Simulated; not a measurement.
# Ba2Na2O6B2, PBE: a self-consistent calculation at fixed positions

Program: an electronic-structure code (development build), plane waves with its own PAW datasets. The cell is a slab in vacuum. It was generated, and needn't be a real material.

## Input

Lengths are in Å, energies in eV and positions fractional. Keys for the starting density, mixing and convergence are left out.

```yaml
crystal:
  lattice:
    - [5.499115, 0.0, 0.0]
    - [2.77792, 4.899867, 0.0]
    - [0.0, 0.0, 17.183101]
  atoms:
    - { symbol: Ba, position: [0.706024, 0.724152, 0.171905] }
    - { symbol: Ba, position: [0.375557, 0.435027, 0.352904] }
    - { symbol: Na, position: [0.984069, 0.042853, 0.076171] }
    - { symbol: Na, position: [0.068385, 0.055348, 0.249691] }
    - { symbol: O, position: [0.801836, 0.793943, 0.012531] }
    - { symbol: O, position: [0.254623, 0.241076, 0.147827] }
    - { symbol: O, position: [0.920531, 0.43847, 0.327405] }
    - { symbol: O, position: [0.597272, 0.246483, 0.181893] }
    - { symbol: O, position: [0.222951, 0.671458, 0.182306] }
    - { symbol: O, position: [0.464506, 0.91334, 0.331856] }
    - { symbol: B, position: [0.701746, 0.799069, 0.338353] }
    - { symbol: B, position: [0.356799, 0.405184, 0.177024] }
kpoints:
  mp_grid: { grid: [4, 4, 1], shift: [0.5, 0.5, 0.0] }
magnetization:
  spin_polarized: false
scf:
  occupations: { method: fermi_dirac }
  lower_state_search: "off"
hamiltonian:
  pseudopotentials: { kind: paw }
  xc: pbe
basis:
  ecutwfc: 420
```

## Result

- Free energy: -18590.9032 eV per cell, -1549.2419 eV per atom (its zero depends on the PAW datasets)
- Energy extrapolated to zero smearing: -18590.7063 eV per cell
- Valence electrons: 80
- k-points at the start of the run: 8
- Spin: not polarised

Electrons near each atom are the smooth valence density's integral over a sphere (radii in Å: Ba 1.40, Na 1.40, O 0.95, B 1.15). The spheres may overlap, only waves up to 11 Å⁻¹ are summed, and the values aren't ionic charges.

| Atom | Electrons |
|---|---|
| Ba 1 | 7.39 |
| Ba 2 | 7.35 |
| Na 3 | 8.22 |
| Na 4 | 8.44 |
| O 5 | 5.30 |
| O 6 | 5.79 |
| O 7 | 5.56 |
| O 8 | 6.04 |
| O 9 | 5.92 |
| O 10 | 6.04 |
| B 11 | 4.66 |
| B 12 | 6.72 |

Long-wave Fourier components of the smooth valence density, as its integral over the cell times exp(-iG·r), in electrons:

| h k l | d, Å | Re | Im |
|---|---|---|---|
| 0 0 1 | 17.183 | 15.3 | -60.7 |
| 0 0 2 | 8.592 | -23.5 | -11.0 |
| 0 0 3 | 5.728 | 1.36 | -0.62 |
| 0 1 0 | 4.900 | 5.85 | -0.16 |
| 1 1 0 | 4.808 | -2.47 | 1.35 |
| 1 0 0 | 4.784 | 4.55 | -1.37 |
| 0 1 1 | 4.712 | 5.58 | 0.21 |
| 0 1 -1 | 4.712 | 12.5 | 4.32 |
| 1 1 1 | 4.630 | 0.91 | 5.57 |
| 1 1 -1 | 4.630 | 4.30 | 5.11 |
| 1 0 1 | 4.609 | 3.16 | 3.77 |
| 1 0 -1 | 4.609 | 14.2 | 5.08 |
| 0 0 4 | 4.296 | -9.11 | -2.13 |
| 0 1 2 | 4.256 | 0.18 | -1.74 |

This state isn't known to be the ground state.
